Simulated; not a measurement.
# K, PBE: a self-consistent calculation at fixed positions

Program: an electronic-structure code (development build), plane waves with its own PAW datasets. The system is an isolated atom, molecule or cluster in a periodic box.

## Input

Lengths are in Å, energies in eV and positions fractional. Keys for the starting density, mixing and convergence are left out.

```yaml
crystal:
  lattice:
    - [9.737978, 0.0, 0.0]
    - [0.0, 11.335272, 0.0]
    - [0.0, 0.0, 10.400592]
  atoms:
    - { symbol: K, position: [0.355674, 0.803359, 0.059129] }
kpoints:
  mp_grid: { grid: [1, 1, 1], shift: [0.0, 0.0, 0.0] }
magnetization:
  spin_polarized: false
scf:
  occupations: { method: fermi_dirac, width: 0.0164 }
  lower_state_search: "off"
hamiltonian:
  pseudopotentials: { kind: paw }
  xc: pbe
basis:
  ecutwfc: 420
```

## Result

- Free energy: -1536.8553 eV per cell, -1536.8553 eV per atom (its zero depends on the PAW datasets)
- Energy extrapolated to zero smearing: -1536.8440 eV per cell
- Valence electrons: 9
- k-points at the start of the run: 1
- Spin: not polarised

Electrons near each atom are the smooth valence density's integral over a sphere (radii in Å: K 1.40). The spheres may overlap, only waves up to 11 Å⁻¹ are summed, and the values aren't ionic charges.

| Atom | Electrons |
|---|---|
| K 1 | 7.78 |

Long-wave Fourier components of the smooth valence density, as its integral over the cell times exp(-iG·r), in electrons:

| h k l | d, Å | Re | Im |
|---|---|---|---|
| 0 1 0 | 11.335 | 2.76 | 7.92 |
| 0 0 1 | 10.401 | 7.71 | -3.00 |
| 1 0 0 | 9.738 | -5.04 | -6.44 |
| 0 1 1 | 7.663 | 5.08 | 5.95 |
| 0 1 -1 | 7.663 | -0.28 | 7.82 |
| 1 1 0 | 7.386 | 4.19 | -6.51 |
| 1 -1 0 | 7.386 | -7.33 | 2.50 |
| 1 0 1 | 7.109 | -6.59 | -3.91 |
| 1 0 -1 | 7.109 | -2.21 | -7.34 |
| 1 1 1 | 6.022 | 1.45 | -7.18 |
| 1 1 -1 | 6.022 | 5.93 | -4.30 |
| 1 -1 1 | 6.022 | -5.60 | 4.72 |
| 1 -1 -1 | 6.022 | -7.32 | -0.31 |
| 0 2 0 | 5.668 | -5.64 | 4.48 |

This state isn't known to be the ground state.
